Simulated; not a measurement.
# ZrSi2, r2SCAN: a self-consistent calculation at fixed positions

Program: an electronic-structure code (development build), plane waves with its own PAW datasets. The cell is disordered. It was generated, and needn't be a real material.

## Input

Lengths are in Å, energies in eV and positions fractional. Keys for the starting density, mixing and convergence are left out.

```yaml
crystal:
  lattice:
    - [3.316704, 0.698105, -0.290522]
    - [-0.129615, 3.91705, -0.388135]
    - [-0.27369, -0.208811, 3.730929]
  atoms:
    - { symbol: Zr, position: [0.324358, 0.262916, 0.987105] }
    - { symbol: Si, position: [0.888859, 0.119821, 0.431844] }
    - { symbol: Si, position: [0.75995, 0.699448, 0.686902] }
kpoints:
  mp_grid: { grid: [5, 5, 5], shift: [0.0, 0.0, 0.0] }
magnetization:
  spin_polarized: false
scf:
  occupations: { method: fermi_dirac }
  lower_state_search: "off"
hamiltonian:
  pseudopotentials: { kind: paw }
  xc: r2scan
basis:
  ecutwfc: 500
```

## Result

- Free energy: -5471.9266 eV per cell, -1823.9755 eV per atom (its zero depends on the PAW datasets)
- Energy extrapolated to zero smearing: -5471.9068 eV per cell
- Valence electrons: 20
- k-points at the start of the run: 63
- Spin: not polarised

Electrons near each atom are the smooth valence density's integral over a sphere (radii in Å: Zr 1.40, Si 1.40). The spheres may overlap, only waves up to 11 Å⁻¹ are summed, and the values aren't ionic charges.

| Atom | Electrons |
|---|---|
| Zr 1 | 10.52 |
| Si 2 | 4.15 |
| Si 3 | 3.74 |

Long-wave Fourier components of the smooth valence density, as its integral over the cell times exp(-iG·r), in electrons:

| h k l | d, Å | Re | Im |
|---|---|---|---|
| 0 1 0 | 3.844 | 0.21 | -7.19 |
| 0 0 1 | 3.665 | 5.04 | 1.51 |
| 1 0 0 | 3.311 | -1.77 | -3.57 |
| 0 1 -1 | 2.835 | -0.30 | -4.63 |
| 1 1 0 | 2.733 | -4.54 | 2.49 |
| 1 0 -1 | 2.655 | -2.82 | -4.88 |
| 0 1 1 | 2.501 | -1.00 | -4.85 |
| 1 1 -1 | 2.448 | -4.06 | 3.40 |
| 1 -1 0 | 2.332 | 4.15 | -1.30 |
| 1 0 1 | 2.297 | -1.84 | -3.97 |
| 1 1 1 | 2.001 | -2.78 | 1.34 |
| 1 -1 -1 | 1.991 | 2.79 | -1.40 |
| 1 -1 1 | 1.944 | 2.67 | -0.88 |
| 0 2 0 | 1.922 | -2.88 | 0.58 |

This state isn't known to be the ground state.
